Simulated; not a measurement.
# SbSe4Na3, PBE: a self-consistent calculation at fixed positions

Program: an electronic-structure code (development build), plane waves with its own PAW datasets. The cell matches entry 7222865 of the Crystallography Open Database, at 1.036 times its volume per atom.

## Input

Lengths are in Å, energies in eV and positions fractional. Keys for the starting density, mixing and convergence are left out.

```yaml
crystal:
  lattice:
    - [-3.794518, 3.794518, 3.794518]
    - [3.794518, -3.794518, 3.794518]
    - [3.794518, 3.794518, -3.794518]
  atoms:
    - { symbol: Sb, position: [0.0, 0.0, 0.0] }
    - { symbol: Se, position: [0.3804, 0.3804, 0.3804] }
    - { symbol: Se, position: [0.6196, 0.0, 0.0] }
    - { symbol: Se, position: [0.0, 0.0, 0.6196] }
    - { symbol: Se, position: [0.0, 0.6196, 0.0] }
    - { symbol: Na, position: [0.0, 0.5, 0.5] }
    - { symbol: Na, position: [0.5, 0.0, 0.5] }
    - { symbol: Na, position: [0.5, 0.5, 0.0] }
kpoints:
  mp_grid: { grid: [4, 4, 4], shift: [0.0, 0.0, 0.0] }
magnetization:
  spin_polarized: false
scf:
  occupations: { method: fermi_dirac }
  lower_state_search: "off"
hamiltonian:
  pseudopotentials: { kind: paw }
  xc: pbe
basis:
  ecutwfc: 420
```

## Result

- Free energy: -32825.8676 eV per cell, -4103.2335 eV per atom (its zero depends on the PAW datasets)
- Energy extrapolated to zero smearing: -32825.8673 eV per cell
- Valence electrons: 106
- k-points at the start of the run: 8
- Spin: not polarised

Electrons near each atom are the smooth valence density's integral over a sphere (radii in Å: Sb 1.40, Se 1.40, Na 1.40). The spheres may overlap, only waves up to 11 Å⁻¹ are summed, and the values aren't ionic charges.

| Atom | Electrons |
|---|---|
| Sb 1 | 13.20 |
| Se 2 | 14.99 |
| Se 3 | 14.99 |
| Se 4 | 14.99 |
| Se 5 | 14.99 |
| Na 6 | 8.20 |
| Na 7 | 8.20 |
| Na 8 | 8.20 |

Long-wave Fourier components of the smooth valence density, as its integral over the cell times exp(-iG·r), in electrons:

| h k l | d, Å | Re | Im |
|---|---|---|---|
| 0 0 1 | 5.366 | 11.9 | 0.00 |
| 0 1 0 | 5.366 | 11.9 | 0.00 |
| 0 1 -1 | 5.366 | 11.9 | 0.00 |
| 1 0 0 | 5.366 | 11.9 | 0.00 |
| 1 0 -1 | 5.366 | 11.9 | 0.00 |
| 1 -1 0 | 5.366 | 11.9 | 0.00 |
| 1 1 -1 | 3.795 | -4.37 | 0.00 |
| 1 -1 1 | 3.795 | -4.37 | 0.00 |
| 1 -1 -1 | 3.795 | -4.37 | 0.00 |
| 0 1 1 | 3.098 | -2.13 | 26.5 |
| 0 1 -2 | 3.098 | -2.13 | 26.5 |
| 0 2 -1 | 3.098 | -2.13 | -26.5 |
| 1 0 1 | 3.098 | -2.13 | 26.5 |
| 1 0 -2 | 3.098 | -2.13 | 26.5 |

This state isn't known to be the ground state.
